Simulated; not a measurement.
# Mo2Ge2, PBE with spin-orbit coupling: a self-consistent calculation at fixed positions

Program: an electronic-structure code (development build), plane waves with its own PAW datasets. The cell is a known structure type with other elements put in, at an estimated volume. It was generated, and needn't be a real material.

## Input

Lengths are in Å, energies in eV and positions fractional. Keys for the starting density, mixing and convergence are left out.

```yaml
crystal:
  lattice:
    - [3.81354809, 0.0, 0.0]
    - [0.0, 3.81354809, 0.0]
    - [0.0, 0.0, 4.838264]
  atoms:
    - { symbol: Mo, position: [0.0, 0.0, 0.0], spin: 2, spin_axis: [0.0, 0.0, 1.0] }
    - { symbol: Mo, position: [0.5, 0.5, 0.0], spin: 2, spin_axis: [0.0, 0.0, 1.0] }
    - { symbol: Ge, position: [0.5, 0.0, 0.2356] }
    - { symbol: Ge, position: [0.0, 0.5, 0.7644] }
kpoints:
  mp_grid: { grid: [5, 5, 4], shift: [0.0, 0.0, 0.5] }
magnetization:
  noncollinear: true
  spin_orbit: true
scf:
  occupations: { method: fermi_dirac }
hamiltonian:
  pseudopotentials: { kind: paw_fr }
  xc: pbe
basis:
  ecutwfc: 420
```

## Result

- Free energy: -18496.1890 eV per cell, -4624.0473 eV per atom (its zero depends on the PAW datasets)
- Energy extrapolated to zero smearing: -18496.1385 eV per cell
- Valence electrons: 56
- k-points at the start of the run: 12
- Spin: spinor wavefunctions, with every site's spin moment under 0.01 μB

Electrons near each atom are the smooth valence density's integral over a sphere (radii in Å: Mo 1.40, Ge 1.40). The spheres may overlap, only waves up to 11 Å⁻¹ are summed, and the values aren't ionic charges.

| Atom | Electrons |
|---|---|
| Mo 1 | 13.63 |
| Mo 2 | 13.63 |
| Ge 3 | 14.28 |
| Ge 4 | 14.28 |

Long-wave Fourier components of the smooth valence density, as its integral over the cell times exp(-iG·r), in electrons:

| h k l | d, Å | Re | Im |
|---|---|---|---|
| 0 0 1 | 4.838 | 24.2 | 0.00 |
| 0 1 1 | 2.995 | 0.00 | -19.3 |
| 0 1 -1 | 2.995 | 0.00 | 19.3 |
| 1 0 1 | 2.995 | 0.00 | 19.3 |
| 1 0 -1 | 2.995 | 0.00 | -19.3 |
| 1 1 0 | 2.697 | -4.33 | 0.00 |
| 1 -1 0 | 2.697 | -4.33 | 0.00 |
| 0 0 2 | 2.419 | -4.70 | 0.00 |
| 1 1 1 | 2.355 | 9.81 | 0.00 |
| 1 1 -1 | 2.355 | 9.81 | 0.00 |
| 1 -1 1 | 2.355 | 9.81 | 0.00 |
| 1 -1 -1 | 2.355 | 9.81 | 0.00 |
| 0 1 2 | 2.043 | 0.00 | -3.01 |
| 0 1 -2 | 2.043 | 0.00 | 3.01 |

This state isn't known to be the ground state.
